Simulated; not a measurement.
# P10Ce2, a composed functional: a self-consistent calculation at fixed positions

Program: an electronic-structure code (development build), plane waves with its own PAW datasets. The cell matches entry 1533351 of the Crystallography Open Database, at 1.013 times its volume per atom.

## Input

Lengths are in Å, energies in eV and positions fractional. Keys for the starting density, mixing and convergence are left out.

```yaml
crystal:
  lattice:
    - [4.93618, 0.0, 0.0]
    - [0.0, 9.665442, 0.0]
    - [-1.368596, 0.0, 5.368034]
  atoms:
    - { symbol: P, position: [0.8804, 0.0901, 0.5395] }
    - { symbol: P, position: [0.1196, 0.5901, 0.4605] }
    - { symbol: P, position: [0.1196, 0.9099, 0.4605] }
    - { symbol: P, position: [0.8804, 0.4099, 0.5395] }
    - { symbol: Ce, position: [0.4673, 0.25, 0.13389] }
    - { symbol: Ce, position: [0.5327, 0.75, 0.86611] }
    - { symbol: P, position: [0.7918, 0.03809, 0.8947] }
    - { symbol: P, position: [0.2082, 0.53809, 0.1053] }
    - { symbol: P, position: [0.2082, 0.96191, 0.1053] }
    - { symbol: P, position: [0.7918, 0.46191, 0.8947] }
    - { symbol: P, position: [0.2113, 0.25, 0.5806] }
    - { symbol: P, position: [0.7887, 0.75, 0.4194] }
kpoints:
  mp_grid: { grid: [4, 2, 4], shift: [0.0, 0.5, 0.0] }
magnetization:
  spin_polarized: false
scf:
  occupations: { method: fermi_dirac, width: 0.1295 }
  lower_state_search: standard
hamiltonian:
  pseudopotentials: { kind: paw }
  xc: { exchange: r2scan, correlation: pbesol }
basis:
  ecutwfc: 500
```

## Result

- Free energy: -20824.5471 eV per cell, -1735.3789 eV per atom (its zero depends on the PAW datasets)
- Energy extrapolated to zero smearing: -20824.2019 eV per cell
- Valence electrons: 74
- k-points at the start of the run: 10
- Spin: not polarised

Electrons near each atom are the smooth valence density's integral over a sphere (radii in Å: P 1.39, Ce 1.40). The spheres may overlap, only waves up to 11 Å⁻¹ are summed, and the values aren't ionic charges.

| Atom | Electrons |
|---|---|
| P 1 | 4.89 |
| P 2 | 4.89 |
| P 3 | 4.89 |
| P 4 | 4.89 |
| Ce 5 | 9.21 |
| Ce 6 | 9.21 |
| P 7 | 4.74 |
| P 8 | 4.74 |
| P 9 | 4.74 |
| P 10 | 4.74 |
| P 11 | 4.73 |
| P 12 | 4.73 |

Long-wave Fourier components of the smooth valence density, as its integral over the cell times exp(-iG·r), in electrons:

| h k l | d, Å | Re | Im |
|---|---|---|---|
| 0 0 1 | 5.368 | 2.55 | 0.00 |
| 0 2 0 | 4.833 | -4.91 | 0.00 |
| 1 0 0 | 4.783 | -0.89 | 0.00 |
| 0 1 1 | 4.693 | -4.73 | 0.00 |
| 0 1 -1 | 4.693 | 4.73 | 0.00 |
| 1 1 0 | 4.287 | -1.58 | 0.00 |
| 1 -1 0 | 4.287 | 1.58 | 0.00 |
| 1 0 -1 | 4.111 | -7.68 | 0.00 |
| 1 1 -1 | 3.783 | -10.1 | 0.00 |
| 1 -1 -1 | 3.783 | 10.1 | 0.00 |
| 0 2 1 | 3.592 | -0.52 | 0.00 |
| 0 2 -1 | 3.592 | -0.52 | 0.00 |
| 1 2 0 | 3.400 | 14.4 | 0.00 |
| 1 -2 0 | 3.400 | 14.4 | 0.00 |

This state isn't known to be the ground state.
